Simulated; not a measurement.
# I2O2Br2, r2SCAN: a self-consistent calculation at fixed positions

Program: an electronic-structure code (development build), plane waves with its own PAW datasets. The cell is strained, with displaced atoms. It was generated, and needn't be a real material.

## Input

Lengths are in Å, energies in eV and positions fractional. Keys for the starting density, mixing and convergence are left out.

```yaml
crystal:
  lattice:
    - [4.133023, 0.052813, -0.026582]
    - [0.0471, 3.541603, -0.037795]
    - [-0.056781, -0.090526, 8.770378]
  atoms:
    - { symbol: I, position: [0.021431, 0.498212, 0.124776] }
    - { symbol: I, position: [0.516425, 0.014527, 0.871544] }
    - { symbol: O, position: [0.041009, 0.096994, 0.980189] }
    - { symbol: O, position: [0.526645, 0.510713, 0.016119] }
    - { symbol: Br, position: [0.025972, 0.031217, 0.334901] }
    - { symbol: Br, position: [0.521581, 0.449312, 0.644828] }
kpoints:
  mp_grid: { grid: [4, 5, 2], shift: [0.0, 0.0, 0.0] }
magnetization:
  spin_polarized: false
scf:
  occupations: { method: fermi_dirac }
  lower_state_search: "off"
hamiltonian:
  pseudopotentials: { kind: paw }
  xc: r2scan
basis:
  ecutwfc: 500
```

## Result

- Free energy: -21768.1077 eV per cell, -3628.0180 eV per atom (its zero depends on the PAW datasets)
- Energy extrapolated to zero smearing: -21768.0661 eV per cell
- Valence electrons: 60
- k-points at the start of the run: 22
- Spin: not polarised

Electrons near each atom are the smooth valence density's integral over a sphere (radii in Å: I 1.40, O 0.95, Br 1.40). The spheres may overlap, only waves up to 11 Å⁻¹ are summed, and the values aren't ionic charges.

| Atom | Electrons |
|---|---|
| I 1 | 15.41 |
| I 2 | 15.13 |
| O 3 | 5.79 |
| O 4 | 5.69 |
| Br 5 | 6.21 |
| Br 6 | 6.13 |

Long-wave Fourier components of the smooth valence density, as its integral over the cell times exp(-iG·r), in electrons:

| h k l | d, Å | Re | Im |
|---|---|---|---|
| 0 0 1 | 8.768 | 26.4 | -0.04 |
| 0 0 2 | 4.384 | 6.19 | -0.23 |
| 1 0 0 | 4.132 | -0.13 | -0.96 |
| 1 0 -1 | 3.756 | 3.20 | 21.2 |
| 1 0 1 | 3.720 | -2.19 | -22.4 |
| 0 1 0 | 3.540 | -0.76 | -5.41 |
| 0 1 -1 | 3.307 | -2.00 | -13.1 |
| 0 1 1 | 3.259 | 0.51 | 8.92 |
| 1 0 -2 | 3.026 | 0.88 | 12.5 |
| 1 0 2 | 2.988 | -1.49 | -12.9 |
| 0 0 3 | 2.923 | -0.83 | 0.81 |
| 0 1 -2 | 2.783 | -2.89 | -26.5 |
| 0 1 2 | 2.727 | -0.62 | 22.7 |
| 1 1 0 | 2.723 | -6.87 | -1.62 |

This state isn't known to be the ground state.
